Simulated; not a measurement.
# Sb2Te3, r2SCAN: a self-consistent calculation at fixed positions

Program: an electronic-structure code (development build), plane waves with its own PAW datasets. The cell is disordered. It was generated, and needn't be a real material.

## Input

Lengths are in Å, energies in eV and positions fractional. Keys for the starting density, mixing and convergence are left out.

```yaml
crystal:
  lattice:
    - [5.579073, -1.160608, 0.584298]
    - [-0.053446, 4.664102, -0.563017]
    - [-0.548326, -0.736531, 6.238969]
  atoms:
    - { symbol: Sb, position: [0.017418, 0.464603, 0.574753] }
    - { symbol: Sb, position: [0.437144, 0.225568, 0.757215] }
    - { symbol: Te, position: [0.679291, 0.584826, 0.224512] }
    - { symbol: Te, position: [0.285377, 0.984137, 0.248979] }
    - { symbol: Te, position: [0.894322, 0.037751, 0.917165] }
kpoints:
  mp_grid: { grid: [3, 4, 3], shift: [0.0, 0.5, 0.0] }
magnetization:
  spin_polarized: false
scf:
  occupations: { method: cold, width: 0.0593 }
  lower_state_search: "off"
hamiltonian:
  pseudopotentials: { kind: paw }
  xc: r2scan
basis:
  ecutwfc: 500
```

## Result

- Free energy: -33981.0630 eV per cell, -6796.2126 eV per atom (its zero depends on the PAW datasets)
- Energy extrapolated to zero smearing: -33981.0624 eV per cell
- Valence electrons: 78
- k-points at the start of the run: 18
- Spin: not polarised

Electrons near each atom are the smooth valence density's integral over a sphere (radii in Å: Sb 1.40, Te 1.40). The spheres may overlap, only waves up to 11 Å⁻¹ are summed, and the values aren't ionic charges.

| Atom | Electrons |
|---|---|
| Sb 1 | 12.86 |
| Sb 2 | 12.85 |
| Te 3 | 13.95 |
| Te 4 | 13.94 |
| Te 5 | 13.96 |

Long-wave Fourier components of the smooth valence density, as the integral over the cell of the density times exp(-iG·r), in electrons:

| h k l | d, Å | Re | Im |
|---|---|---|---|
| 0 0 1 | 6.131 | 3.33 | -1.84 |
| 1 0 0 | 5.582 | 2.71 | 1.11 |
| 0 1 0 | 4.455 | 4.10 | -9.18 |
| 1 0 -1 | 4.155 | -3.15 | 1.78 |
| 1 0 1 | 4.101 | -2.79 | 15.6 |
| 0 1 -1 | 4.079 | -2.34 | -0.58 |
| 1 -1 0 | 3.932 | 5.35 | -15.1 |
| 1 -1 1 | 3.648 | 3.72 | -1.07 |
| 0 1 1 | 3.264 | 32.7 | 0.88 |
| 1 1 0 | 3.158 | -7.08 | -8.60 |
| 0 0 2 | 3.066 | -17.4 | -1.31 |
| 1 -1 -1 | 3.051 | 24.6 | 6.09 |
| 1 1 -1 | 3.026 | 42.6 | 5.40 |
| 0 1 -2 | 2.851 | -5.86 | -15.7 |

This state isn't known to be the ground state.
